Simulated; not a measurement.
# Li2PbAlS4, r2SCAN: a self-consistent calculation at fixed positions

Program: an electronic-structure code (development build), plane waves with its own PAW datasets. The cell is a known structure type with other elements put in, at an estimated volume. It was generated, and needn't be a real material.

## Input

Lengths are in Å, energies in eV and positions fractional. Keys for the starting density, mixing and convergence are left out.

```yaml
crystal:
  lattice:
    - [-3.213605, 3.213605, 3.845952]
    - [3.213605, -3.213605, 3.845952]
    - [3.213605, 3.213605, -3.845952]
  atoms:
    - { symbol: Li, position: [0.75, 0.25, 0.5] }
    - { symbol: Li, position: [0.25, 0.75, 0.5] }
    - { symbol: Pb, position: [0.5, 0.5, 0.0] }
    - { symbol: Al, position: [0.0, 0.0, 0.0] }
    - { symbol: S, position: [0.34781, 0.34781, 0.38182] }
    - { symbol: S, position: [0.65219, 0.03401, 0.0] }
    - { symbol: S, position: [0.96599, 0.96599, 0.61818] }
    - { symbol: S, position: [0.03401, 0.65219, 0.0] }
kpoints:
  mp_grid: { grid: [4, 4, 4], shift: [0.0, 0.0, 0.0] }
magnetization:
  spin_polarized: false
scf:
  occupations: { method: fermi_dirac }
  lower_state_search: "off"
hamiltonian:
  pseudopotentials: { kind: paw }
  xc: r2scan
basis:
  ecutwfc: 500
```

## Result

- Free energy: -16502.5103 eV per cell, -2062.8138 eV per atom (its zero depends on the PAW datasets)
- Energy extrapolated to zero smearing: -16502.4342 eV per cell
- Valence electrons: 47
- k-points at the start of the run: 13
- Spin: not polarised

Electrons near each atom are the smooth valence density's integral over a sphere (radii in Å: Li 1.40, Pb 1.40, Al 1.40, S 1.32). The spheres may overlap, only waves up to 11 Å⁻¹ are summed, and the values aren't ionic charges.

| Atom | Electrons |
|---|---|
| Li 1 | 2.84 |
| Li 2 | 2.84 |
| Pb 3 | 11.75 |
| Al 4 | 3.21 |
| S 5 | 5.43 |
| S 6 | 5.43 |
| S 7 | 5.43 |
| S 8 | 5.43 |

Long-wave Fourier components of the smooth valence density, as its integral over the cell times exp(-iG·r), in electrons:

| h k l | d, Å | Re | Im |
|---|---|---|---|
| 0 1 0 | 4.932 | -5.38 | 0.00 |
| 0 1 -1 | 4.932 | -5.38 | 0.00 |
| 1 0 0 | 4.932 | -5.38 | 0.00 |
| 1 0 -1 | 4.932 | -5.38 | 0.00 |
| 1 -1 0 | 4.545 | 9.32 | 0.00 |
| 0 0 1 | 4.545 | 9.32 | 0.00 |
| 1 1 -1 | 3.846 | 0.13 | 0.00 |
| 1 -1 -1 | 3.214 | 3.56 | 0.00 |
| 1 -1 1 | 3.214 | 3.56 | 0.00 |
| 0 2 -1 | 2.936 | 10.9 | -8.25 |
| 1 1 0 | 2.936 | 10.9 | 8.25 |
| 1 1 -2 | 2.936 | 10.9 | 8.25 |
| 2 0 -1 | 2.936 | 10.9 | -8.25 |
| 1 -2 0 | 2.692 | -7.65 | 4.58 |

This state isn't known to be the ground state.
